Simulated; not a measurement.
# Hf4CoSi4, r2SCAN: a self-consistent calculation at fixed positions

Program: an electronic-structure code (development build), plane waves with its own PAW datasets. The cell is a known structure type with other elements put in, at an estimated volume. It was generated, and needn't be a real material.

## Input

Lengths are in Å, energies in eV and positions fractional. Keys for the starting density, mixing and convergence are left out.

```yaml
crystal:
  lattice:
    - [0.0, 3.7615883, 0.0]
    - [4.86248894, -1.88079415, 0.0]
    - [-1.90618354, 1.88079415, -8.16136674]
  atoms:
    - { symbol: Hf, position: [0.10824, 0.83548, 0.619] }
    - { symbol: Hf, position: [0.89176, 0.16452, 0.381] }
    - { symbol: Hf, position: [0.75394, 0.34985, 0.84197] }
    - { symbol: Hf, position: [0.24606, 0.65015, 0.15803] }
    - { symbol: Co, position: [0.0, 0.0, 0.0] }
    - { symbol: Si, position: [0.384, 0.3815, 0.6135] }
    - { symbol: Si, position: [0.616, 0.6185, 0.3865] }
    - { symbol: Si, position: [0.4622, 0.7747, 0.8503] }
    - { symbol: Si, position: [0.5378, 0.2253, 0.1497] }
kpoints:
  mp_grid: { grid: [5, 4, 3], shift: [0.5, 0.5, 0.5] }
magnetization:
  spin_polarized: false
scf:
  occupations: { method: methfessel_paxton, width: 0.0109 }
  lower_state_search: "off"
hamiltonian:
  pseudopotentials: { kind: paw }
  xc: r2scan
basis:
  ecutwfc: 500
```

## Result

- Free energy: -70627.3830 eV per cell, -7847.4870 eV per atom (its zero depends on the PAW datasets)
- Energy extrapolated to zero smearing: -70627.3830 eV per cell
- Valence electrons: 137
- k-points at the start of the run: 30
- Spin: not polarised

Electrons near each atom are the smooth valence density's integral over a sphere (radii in Å: Hf 1.40, Co 1.39, Si 1.40). The spheres may overlap, only waves up to 11 Å⁻¹ are summed, and the values aren't ionic charges.

| Atom | Electrons |
|---|---|
| Hf 1 | 24.04 |
| Hf 2 | 24.04 |
| Hf 3 | 24.00 |
| Hf 4 | 24.00 |
| Co 5 | 16.92 |
| Si 6 | 3.83 |
| Si 7 | 3.83 |
| Si 8 | 3.79 |
| Si 9 | 3.79 |

Long-wave Fourier components of the smooth valence density, as its integral over the cell times exp(-iG·r), in electrons:

| h k l | d, Å | Re | Im |
|---|---|---|---|
| 0 0 1 | 8.161 | 6.04 | 0.00 |
| 0 1 0 | 4.735 | 8.92 | 0.00 |
| 0 1 -1 | 4.572 | -14.4 | 0.00 |
| 0 0 2 | 4.081 | 0.25 | 0.00 |
| 0 1 1 | 3.743 | -8.78 | 0.00 |
| 0 1 -2 | 3.511 | -32.3 | 0.00 |
| 1 0 0 | 3.479 | 38.7 | 0.00 |
| 1 -1 1 | 3.479 | 38.7 | 0.00 |
| 1 0 1 | 3.361 | -20.8 | 0.00 |
| 1 -1 0 | 3.361 | -20.8 | 0.00 |
| 1 0 -1 | 3.060 | 6.13 | 0.00 |
| 1 -1 2 | 3.060 | 6.13 | 0.00 |
| 1 0 2 | 2.835 | -38.0 | 0.00 |
| 1 -1 -1 | 2.835 | -38.0 | 0.00 |

This state isn't known to be the ground state.
